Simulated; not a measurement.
# CoCl2, PBE with spin-orbit coupling: a self-consistent calculation at fixed positions

Program: an electronic-structure code (development build), plane waves with its own PAW datasets. The cell is a known structure type with other elements put in, then strained and with its atoms displaced. It was generated, and needn't be a real material.

## Input

Lengths are in Å, energies in eV and positions fractional. Keys for the starting density, mixing and convergence are left out.

```yaml
crystal:
  lattice:
    - [1.822117, 3.110189, 0.016529]
    - [-1.8317, 3.115722, 0.033919]
    - [-0.029055, 0.048665, 5.97449]
  atoms:
    - { symbol: Co, position: [0.935579, 0.060323, 0.017181], spin: 3, spin_axis: [-0.00486, 0.00815, 0.99996] }
    - { symbol: Cl, position: [0.435154, 0.30398, 0.202647] }
    - { symbol: Cl, position: [0.584878, 0.671019, 0.767213] }
kpoints:
  mp_grid: { grid: [6, 6, 3], shift: [0.0, 0.0, 0.0] }
magnetization:
  noncollinear: true
  spin_orbit: true
scf:
  occupations: { method: fermi_dirac }
hamiltonian:
  pseudopotentials: { kind: paw_fr }
  xc: pbe
basis:
  ecutwfc: 420
```

## Result

- Free energy: -7286.1010 eV per cell, -2428.7003 eV per atom (its zero depends on the PAW datasets)
- Energy extrapolated to zero smearing: -7286.0382 eV per cell
- Valence electrons: 31
- k-points at the start of the run: 108
- Spin: spinor wavefunctions
- Total spin moment of the cell: about (-2.0, -1.4, 1.7) μB

Electrons near each atom are the smooth valence density's integral over a sphere (radii in Å: Co 1.39, Cl 1.28). The spheres may overlap, only waves up to 11 Å⁻¹ are summed, and the values aren't ionic charges. The spin moments are the program's own, under a smooth weight round each atom that overlaps its neighbours', so an atom can show some of a neighbour's spin and they needn't add up to the total.

| Atom | Electrons | Spin moment (x, y, z), μB |
|---|---|---|
| Co 1 | 16.60 | -1.52, -1.09, 1.31 |
| Cl 2 | 6.49 | -0.21, -0.15, 0.18 |
| Cl 3 | 6.19 | -0.13, -0.09, 0.11 |

Long-wave Fourier components of the smooth valence density, as its integral over the cell times exp(-iG·r), in electrons:

| h k l | d, Å | Re | Im |
|---|---|---|---|
| 0 0 1 | 5.974 | 17.7 | -1.38 |
| 0 1 0 | 3.155 | 8.83 | -4.98 |
| 1 0 0 | 3.147 | 5.03 | 5.50 |
| 1 1 0 | 3.113 | 12.3 | 0.34 |
| 0 0 2 | 2.987 | 5.96 | -3.90 |
| 0 1 1 | 2.809 | 4.53 | -6.79 |
| 1 0 -1 | 2.784 | 12.0 | 5.67 |
| 1 0 1 | 2.784 | 7.55 | 3.45 |
| 1 1 1 | 2.779 | 17.9 | -0.34 |
| 0 1 -1 | 2.771 | 16.5 | -3.28 |
| 1 1 -1 | 2.742 | 5.83 | 2.10 |
| 0 1 2 | 2.187 | 8.45 | -5.83 |
| 1 1 2 | 2.173 | 11.7 | -1.65 |
| 1 0 -2 | 2.167 | 11.7 | 5.09 |

This state isn't known to be the ground state.
